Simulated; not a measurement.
# F12Cd2Pt2, a composed functional: a self-consistent calculation at fixed positions

Program: an electronic-structure code (development build), plane waves with its own PAW datasets. The cell is a slab in vacuum. It was generated, and needn't be a real material.

## Input

Lengths are in Å, energies in eV and positions fractional. Keys for the starting density, mixing and convergence are left out.

```yaml
crystal:
  lattice:
    - [5.805185, 0.0, 0.0]
    - [-1.042357, -7.748842, 0.0]
    - [0.0, 0.0, 21.34971372]
  atoms:
    - { symbol: F, position: [0.78514, 0.989822, 0.40312824] }
    - { symbol: F, position: [0.293408, 0.497323, 0.52416683] }
    - { symbol: F, position: [0.079039, 0.28768, 0.3981318] }
    - { symbol: F, position: [0.605182, 0.812862, 0.51708947] }
    - { symbol: F, position: [0.419476, 0.65521, 0.40719152] }
    - { symbol: F, position: [0.922834, 0.148609, 0.53291409] }
    - { symbol: F, position: [0.868191, 0.655324, 0.4427321] }
    - { symbol: F, position: [0.371224, 0.159975, 0.56682041] }
    - { symbol: F, position: [0.557933, 0.35757, 0.44811299] }
    - { symbol: F, position: [0.045836, 0.843152, 0.5641069] }
    - { symbol: F, position: [0.230572, 0.012459, 0.43571486] }
    - { symbol: F, position: [0.713505, 0.510381, 0.56081392] }
    - { symbol: Cd, position: [0.560593, 0.072761, 0.48329009] }
    - { symbol: Cd, position: [0.087905, 0.572117, 0.60024582] }
    - { symbol: Pt, position: [0.581518, 0.575126, 0.48770217] }
    - { symbol: Pt, position: [0.041884, 0.063951, 0.6018682] }
kpoints:
  mp_grid: { grid: [3, 3, 1], shift: [0.0, 0.0, 0.0] }
magnetization:
  spin_polarized: false
scf:
  occupations: { method: cold, width: 0.0106 }
  lower_state_search: "off"
hamiltonian:
  pseudopotentials: { kind: paw }
  xc: { exchange: r2scan, correlation: pbe }
efield:
  axis: 3
  dipole_correction: true
basis:
  ecutwfc: 500
```

## Result

- Free energy: -51300.2668 eV per cell, -3206.2667 eV per atom (its zero depends on the PAW datasets)
- Energy extrapolated to zero smearing: -51300.2665 eV per cell
- Valence electrons: 160
- k-points at the start of the run: 5
- Spin: not polarised

Electrons near each atom are the smooth valence density's integral over a sphere (radii in Å: F 0.96, Cd 1.40, Pt 1.40). The spheres may overlap, only waves up to 11 Å⁻¹ are summed, and the values aren't ionic charges.

| Atom | Electrons |
|---|---|
| F 1 | 6.46 |
| F 2 | 6.80 |
| F 3 | 6.35 |
| F 4 | 6.77 |
| F 5 | 6.55 |
| F 6 | 6.78 |
| F 7 | 6.63 |
| F 8 | 6.69 |
| F 9 | 6.74 |
| F 10 | 6.74 |
| F 11 | 6.52 |
| F 12 | 6.82 |
| Cd 13 | 18.49 |
| Cd 14 | 18.45 |
| Pt 15 | 17.69 |
| Pt 16 | 17.18 |

Long-wave Fourier components of the smooth valence density, as its integral over the cell times exp(-iG·r), in electrons:

| h k l | d, Å | Re | Im |
|---|---|---|---|
| 0 0 1 | 21.350 | -144 | 10.4 |
| 0 0 2 | 10.675 | 103 | -15.7 |
| 0 1 0 | 7.749 | 1.20 | 1.19 |
| 0 1 1 | 7.284 | -2.05 | -3.03 |
| 0 1 -1 | 7.284 | 0.33 | 0.40 |
| 0 0 3 | 7.117 | -50.8 | 13.7 |
| 0 1 2 | 6.271 | 1.85 | 4.47 |
| 0 1 -2 | 6.271 | -1.77 | -1.39 |
| 1 0 0 | 5.753 | -0.09 | 2.03 |
| 1 0 1 | 5.555 | 15.1 | 14.8 |
| 1 0 -1 | 5.555 | -2.73 | -24.0 |
| 0 0 4 | 5.337 | 5.54 | -5.93 |
| 0 1 3 | 5.242 | -0.78 | -4.78 |
| 0 1 -3 | 5.242 | 2.35 | 1.77 |

This state isn't known to be the ground state.
